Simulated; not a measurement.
# Pt4Sr2Cd8, r2SCAN: a self-consistent calculation at fixed positions

Program: an electronic-structure code (development build), plane waves with its own PAW datasets. The cell is a known structure type with other elements put in, then strained and with its atoms displaced. It was generated, and needn't be a real material.

## Input

Lengths are in Å, energies in eV and positions fractional. Keys for the starting density, mixing and convergence are left out.

```yaml
crystal:
  lattice:
    - [8.303262, -0.033607, 0.031244]
    - [-0.033607, 8.312654, -0.08001]
    - [0.016654, -0.042647, 4.414846]
  atoms:
    - { symbol: Pt, position: [0.280562, 0.243689, 0.009715] }
    - { symbol: Pt, position: [0.245918, 0.8103, 0.448154] }
    - { symbol: Pt, position: [0.721757, 0.694947, 0.915704] }
    - { symbol: Pt, position: [0.747034, 0.20836, 0.468687] }
    - { symbol: Sr, position: [0.984049, 0.991168, 0.075702] }
    - { symbol: Sr, position: [0.491177, 0.492717, 0.4363] }
    - { symbol: Cd, position: [0.801673, 0.448948, 0.954882] }
    - { symbol: Cd, position: [0.103951, 0.379359, 0.52066] }
    - { symbol: Cd, position: [0.160635, 0.594921, 0.074529] }
    - { symbol: Cd, position: [0.915208, 0.637632, 0.506215] }
    - { symbol: Cd, position: [0.345312, 0.084162, 0.637712] }
    - { symbol: Cd, position: [0.602811, 0.131543, 0.987629] }
    - { symbol: Cd, position: [0.64297, 0.873966, 0.54198] }
    - { symbol: Cd, position: [0.417278, 0.86271, 0.003392] }
kpoints:
  mp_grid: { grid: [2, 2, 4], shift: [0.5, 0.0, 0.0] }
magnetization:
  spin_polarized: false
scf:
  occupations: { method: fermi_dirac }
  lower_state_search: "off"
hamiltonian:
  pseudopotentials: { kind: paw }
  xc: r2scan
basis:
  ecutwfc: 500
```

## Result

- Free energy: -123402.4201 eV per cell, -8814.4586 eV per atom (its zero depends on the PAW datasets)
- Energy extrapolated to zero smearing: -123402.3399 eV per cell
- Valence electrons: 252
- k-points at the start of the run: 8
- Spin: not polarised

Electrons near each atom are the smooth valence density's integral over a sphere (radii in Å: Pt 1.40, Sr 1.40, Cd 1.40). The spheres may overlap, only waves up to 11 Å⁻¹ are summed, and the values aren't ionic charges.

| Atom | Electrons |
|---|---|
| Pt 1 | 17.29 |
| Pt 2 | 17.18 |
| Pt 3 | 17.57 |
| Pt 4 | 17.02 |
| Sr 5 | 7.99 |
| Sr 6 | 8.02 |
| Cd 7 | 19.27 |
| Cd 8 | 18.81 |
| Cd 9 | 18.90 |
| Cd 10 | 19.01 |
| Cd 11 | 19.45 |
| Cd 12 | 19.03 |
| Cd 13 | 19.03 |
| Cd 14 | 19.07 |

Long-wave Fourier components of the smooth valence density, as its integral over the cell times exp(-iG·r), in electrons:

| h k l | d, Å | Re | Im |
|---|---|---|---|
| 0 1 0 | 8.311 | 0.69 | 8.83 |
| 1 0 0 | 8.303 | -12.6 | 1.62 |
| 1 -1 0 | 5.898 | -49.7 | -12.6 |
| 1 1 0 | 5.851 | -56.7 | -6.17 |
| 0 0 1 | 4.414 | 2.82 | 10.9 |
| 0 2 0 | 4.156 | -13.0 | -9.25 |
| 2 0 0 | 4.151 | -45.6 | -7.43 |
| 0 1 -1 | 3.930 | -8.40 | -12.9 |
| 1 0 1 | 3.910 | -30.7 | -11.0 |
| 1 0 -1 | 3.886 | -5.83 | 12.3 |
| 0 1 1 | 3.868 | 1.20 | 4.12 |
| 1 -2 0 | 3.728 | -3.98 | 6.78 |
| 2 -1 0 | 3.726 | 8.81 | -0.28 |
| 1 2 0 | 3.704 | 21.1 | -5.84 |

This state isn't known to be the ground state.
